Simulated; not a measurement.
# Br6C2H2, PBE: a self-consistent calculation at fixed positions

Program: an electronic-structure code (development build), plane waves with its own PAW datasets. The cell is strained, with displaced atoms. It was generated, and needn't be a real material.

## Input

Lengths are in Å, energies in eV and positions fractional. Keys for the starting density, mixing and convergence are left out.

```yaml
crystal:
  lattice:
    - [3.17828, 5.526276, 0.005565]
    - [-3.181798, 5.528307, -0.024858]
    - [0.035053, -0.012833, 7.338746]
  atoms:
    - { symbol: Br, position: [0.688002, 0.938676, 0.003372] }
    - { symbol: Br, position: [0.057049, 0.635071, 0.503009] }
    - { symbol: Br, position: [0.366637, 0.695867, 0.998033] }
    - { symbol: Br, position: [0.310294, 0.04671, 0.500301] }
    - { symbol: Br, position: [0.947603, 0.36258, 0.99905] }
    - { symbol: Br, position: [0.634377, 0.310996, 0.499529] }
    - { symbol: C, position: [0.667993, 0.663517, 0.085435] }
    - { symbol: C, position: [0.339103, 0.324336, 0.589438] }
    - { symbol: H, position: [0.665338, 0.663055, 0.231508] }
    - { symbol: H, position: [0.329561, 0.329352, 0.733536] }
kpoints:
  mp_grid: { grid: [3, 3, 3], shift: [0.5, 0.5, 0.5] }
magnetization:
  spin_polarized: false
scf:
  occupations: { method: fermi_dirac }
  lower_state_search: "off"
hamiltonian:
  pseudopotentials: { kind: paw }
  xc: pbe
basis:
  ecutwfc: 420
```

## Result

- Free energy: -17232.0068 eV per cell, -1723.2007 eV per atom (its zero depends on the PAW datasets)
- Energy extrapolated to zero smearing: -17232.0068 eV per cell
- Valence electrons: 52
- k-points at the start of the run: 14
- Spin: not polarised

Electrons near each atom are the smooth valence density's integral over a sphere (radii in Å: Br 1.40, C 1.06, H 0.66). The spheres may overlap, only waves up to 11 Å⁻¹ are summed, and the values aren't ionic charges.

| Atom | Electrons |
|---|---|
| Br 1 | 6.18 |
| Br 2 | 6.10 |
| Br 3 | 6.17 |
| Br 4 | 6.12 |
| Br 5 | 6.15 |
| Br 6 | 6.14 |
| C 7 | 4.07 |
| C 8 | 3.98 |
| H 9 | 0.89 |
| H 10 | 0.91 |

Long-wave Fourier components of the smooth valence density, as its integral over the cell times exp(-iG·r), in electrons:

| h k l | d, Å | Re | Im |
|---|---|---|---|
| 0 0 1 | 7.338 | 0.06 | 0.17 |
| 1 1 0 | 5.527 | -5.13 | -0.67 |
| 0 1 0 | 5.514 | -4.72 | 0.37 |
| 1 0 0 | 5.511 | -5.23 | -0.09 |
| 0 1 -1 | 4.430 | -3.95 | 9.34 |
| 1 1 -1 | 4.423 | 3.38 | -9.45 |
| 1 0 1 | 4.421 | 4.07 | 9.29 |
| 1 1 1 | 4.408 | -4.25 | -9.53 |
| 1 0 -1 | 4.393 | -3.98 | 9.17 |
| 0 1 1 | 4.387 | 3.73 | 9.13 |
| 0 0 2 | 3.669 | 23.5 | -5.48 |
| 1 2 0 | 3.189 | -2.44 | -0.23 |
| 2 1 0 | 3.188 | -2.63 | 0.05 |
| 1 -1 0 | 3.180 | -2.71 | -0.17 |

This state isn't known to be the ground state.
